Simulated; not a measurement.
# Cu4I4, r2SCAN +U: a self-consistent calculation at fixed positions

Program: an electronic-structure code (development build), plane waves with its own PAW datasets. The cell is disordered. It was generated, and needn't be a real material.

## Input

Lengths are in Å, energies in eV and positions fractional. Keys for the starting density, mixing and convergence are left out.

```yaml
crystal:
  lattice:
    - [5.800635, 0.388251, -0.52631]
    - [0.273146, 5.952314, 1.546032]
    - [1.112391, -0.711199, 6.438014]
  atoms:
    - { symbol: Cu, position: [0.636708, 0.593893, 0.918099] }
    - { symbol: Cu, position: [0.272528, 0.219725, 0.23879] }
    - { symbol: Cu, position: [0.902392, 0.667051, 0.489129] }
    - { symbol: Cu, position: [0.412193, 0.528213, 0.52593] }
    - { symbol: I, position: [0.920218, 0.132667, 0.615969] }
    - { symbol: I, position: [0.117255, 0.696141, 0.038894] }
    - { symbol: I, position: [0.791534, 0.117031, 0.11917] }
    - { symbol: I, position: [0.412305, 0.075576, 0.808609] }
kpoints:
  mp_grid: { grid: [3, 3, 3], shift: [0.5, 0.5, 0.5] }
magnetization:
  spin_polarized: false
scf:
  occupations: { method: fermi_dirac, width: 0.0423 }
  lower_state_search: "off"
hamiltonian:
  pseudopotentials: { kind: paw }
  xc: r2scan
  hubbard:
    projectors: all-electron-ortho-atomic
    sites: [{ species: Cu, l: d, u_eff: 5.59 }]
basis:
  ecutwfc: 500
```

## Result

- Free energy: -56629.1972 eV per cell, -7078.6497 eV per atom (its zero depends on the PAW datasets)
- Energy extrapolated to zero smearing: -56629.1826 eV per cell
- Valence electrons: 144
- k-points at the start of the run: 14
- Spin: not polarised

Electrons near each atom are the smooth valence density's integral over a sphere (radii in Å: Cu 1.40, I 1.40). The spheres may overlap, only waves up to 11 Å⁻¹ are summed, and the values aren't ionic charges.

| Atom | Electrons |
|---|---|
| Cu 1 | 17.97 |
| Cu 2 | 17.96 |
| Cu 3 | 17.97 |
| Cu 4 | 17.97 |
| I 5 | 15.04 |
| I 6 | 15.06 |
| I 7 | 15.06 |
| I 8 | 15.05 |

Eigenvalues of the Hubbard occupation matrices (for one spin):

- Cu 1 3d: 0.99 0.99 1.00 1.00 1.00
- Cu 2 3d: 0.99 1.00 1.00 1.00 1.00
- Cu 3 3d: 0.99 0.99 1.00 1.00 1.00
- Cu 4 3d: 0.99 0.99 1.00 1.00 1.00

Long-wave Fourier components of the smooth valence density, as its integral over the cell times exp(-iG·r), in electrons:

| h k l | d, Å | Re | Im |
|---|---|---|---|
| 0 0 1 | 6.487 | 1.12 | 2.78 |
| 0 1 0 | 6.070 | -8.54 | -2.72 |
| 1 0 0 | 5.805 | 0.35 | 0.50 |
| 0 1 1 | 4.788 | 1.94 | -0.33 |
| 1 0 1 | 4.463 | -21.7 | -11.3 |
| 1 1 0 | 4.364 | 1.11 | 9.57 |
| 1 0 -1 | 4.201 | 2.10 | 15.8 |
| 0 1 -1 | 4.145 | 24.1 | 1.14 |
| 1 -1 0 | 4.045 | 24.3 | -8.29 |
| 1 1 1 | 3.900 | 16.8 | 0.56 |
| 1 -1 -1 | 3.517 | -18.1 | -5.14 |
| 1 1 -1 | 3.394 | -16.6 | -17.1 |
| 1 -1 1 | 3.353 | -14.6 | -11.1 |
| 0 0 2 | 3.243 | 25.6 | -11.3 |

This state isn't known to be the ground state.
